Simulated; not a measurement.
# SePd3B, HSE06: a self-consistent calculation at fixed positions

Program: an electronic-structure code (development build), plane waves with its own PAW datasets. The cell is a known structure type with other elements put in, at an estimated volume. It was generated, and needn't be a real material.

## Input

Lengths are in Å, energies in eV and positions fractional. Keys for the starting density, mixing and convergence are left out.

```yaml
crystal:
  lattice:
    - [4.04651, 0.0, 0.0]
    - [0.0, 4.04651, 0.0]
    - [0.0, 0.0, 4.04651]
  atoms:
    - { symbol: Se, position: [0.0, 0.0, 0.0] }
    - { symbol: Pd, position: [0.0, 0.5, 0.5] }
    - { symbol: Pd, position: [0.5, 0.0, 0.5] }
    - { symbol: Pd, position: [0.5, 0.5, 0.0] }
    - { symbol: B, position: [0.5, 0.5, 0.5] }
kpoints:
  mp_grid: { grid: [3, 3, 3], shift: [0, 0, 0] }
magnetization:
  spin_polarized: false
scf:
  occupations: { method: fermi_dirac }
hamiltonian:
  pseudopotentials: { kind: paw }
  xc: hse06
basis:
  ecutwfc: 420
```

## Result

The hybrid ran on the mesh above. Its free energy and density were then corrected to a 5×5×5 mesh, by adding the change that a PBE run showed between the two meshes.

- Free energy: -26552.4518 eV per cell, -5310.4904 eV per atom (its zero depends on the PAW datasets)
- Valence electrons: 73
- k-points at the start of the run: 4
- Spin: not polarised

Electrons near each atom are the smooth valence density's integral over a sphere (radii in Å: Se 1.40, Pd 1.40, B 1.15). The spheres may overlap, only waves up to 11 Å⁻¹ are summed, and the values aren't ionic charges.

| Atom | Electrons |
|---|---|
| Se 1 | 14.91 |
| Pd 2 | 17.68 |
| Pd 3 | 17.68 |
| Pd 4 | 17.68 |
| B 5 | 3.63 |

Long-wave Fourier components of the smooth valence density, as its integral over the cell times exp(-iG·r), in electrons:

| h k l | d, Å | Re | Im |
|---|---|---|---|
| 0 0 1 | 4.046 | -3.31 | 0.00 |
| 0 1 0 | 4.046 | -3.31 | 0.00 |
| 1 0 0 | 4.046 | -3.31 | 0.00 |
| 0 1 1 | 2.861 | 0.46 | 0.00 |
| 0 1 -1 | 2.861 | 0.46 | 0.00 |
| 1 0 1 | 2.861 | 0.46 | 0.00 |
| 1 0 -1 | 2.861 | 0.46 | 0.00 |
| 1 1 0 | 2.861 | 0.46 | 0.00 |
| 1 -1 0 | 2.861 | 0.46 | 0.00 |
| 1 1 1 | 2.336 | 35.6 | 0.00 |
| 1 1 -1 | 2.336 | 35.6 | 0.00 |
| 1 -1 1 | 2.336 | 35.6 | 0.00 |
| 1 -1 -1 | 2.336 | 35.6 | 0.00 |
| 0 0 2 | 2.023 | 31.0 | 0.00 |

This state isn't known to be the ground state.
